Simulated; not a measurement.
# O6Cr2, a composed functional: a self-consistent calculation at fixed positions

Program: an electronic-structure code (development build), plane waves with its own PAW datasets. The cell is strained, with displaced atoms. It was generated, and needn't be a real material.

## Input

Lengths are in Å, energies in eV and positions fractional. Keys for the starting density, mixing and convergence are left out.

```yaml
crystal:
  lattice:
    - [-5.803929, 0.034117, 0.022432]
    - [-0.018705, -0.00084, 4.848434]
    - [-0.03477, 4.24467, 2.423467]
  atoms:
    - { symbol: O, position: [0.975301, 0.44006, 0.994589] }
    - { symbol: O, position: [0.485404, 0.419695, 0.025755] }
    - { symbol: Cr, position: [0.761265, 0.413863, 0.800992] }
    - { symbol: Cr, position: [0.261682, 0.188004, 0.164847] }
    - { symbol: O, position: [0.75795, 0.226127, 0.573216] }
    - { symbol: O, position: [0.259566, 0.806175, 0.434069] }
    - { symbol: O, position: [0.759248, 0.782218, 0.436513] }
    - { symbol: O, position: [0.237669, 0.198944, 0.550785] }
kpoints:
  mp_grid: { grid: [2, 3, 3], shift: [0, 0, 0] }
magnetization:
  spin_polarized: false
scf:
  occupations: { method: gaussian, width: 0.0761 }
hamiltonian:
  pseudopotentials: { kind: paw }
  xc:
    exchange: pbe
    correlation: pbe
    exx: { coeff: 0.242, omega: 0.126 }
basis:
  ecutwfc: 420
```

## Result

The hybrid ran on the mesh above. Its free energy and density were then corrected to a 3×4×4 mesh, by adding the change that a PBE run showed between the two meshes.

- Free energy: -10144.2008 eV per cell, -1268.0251 eV per atom (its zero depends on the PAW datasets)
- Valence electrons: 64
- k-points at the start of the run: 10
- Spin: not polarised

Electrons near each atom are the smooth valence density's integral over a sphere (radii in Å: O 0.95, Cr 1.40). The spheres may overlap, only waves up to 11 Å⁻¹ are summed, and the values aren't ionic charges.

| Atom | Electrons |
|---|---|
| O 1 | 5.75 |
| O 2 | 5.76 |
| Cr 3 | 15.19 |
| Cr 4 | 15.13 |
| O 5 | 5.46 |
| O 6 | 5.53 |
| O 7 | 5.44 |
| O 8 | 5.37 |

Long-wave Fourier components of the smooth valence density, as its integral over the cell times exp(-iG·r), in electrons:

| h k l | d, Å | Re | Im |
|---|---|---|---|
| 1 0 0 | 5.803 | 0.63 | 0.41 |
| 0 0 1 | 4.245 | -0.04 | 0.12 |
| 0 1 0 | 4.211 | -9.32 | -19.9 |
| 0 1 1 | 4.209 | -10.9 | -22.9 |
| 1 0 1 | 3.446 | -19.4 | 1.11 |
| 1 1 1 | 3.428 | 2.87 | 10.2 |
| 1 1 0 | 3.410 | -4.91 | -13.6 |
| 1 0 -1 | 3.407 | 17.9 | -3.89 |
| 1 -1 0 | 3.407 | 3.00 | -14.2 |
| 1 -1 -1 | 3.387 | -1.23 | 9.69 |
| 2 0 0 | 2.902 | -26.3 | 5.57 |
| 0 1 -1 | 2.445 | -13.7 | 0.64 |
| 0 1 2 | 2.444 | -14.7 | -1.98 |
| 0 2 1 | 2.424 | 6.36 | 12.7 |

This state isn't known to be the ground state.
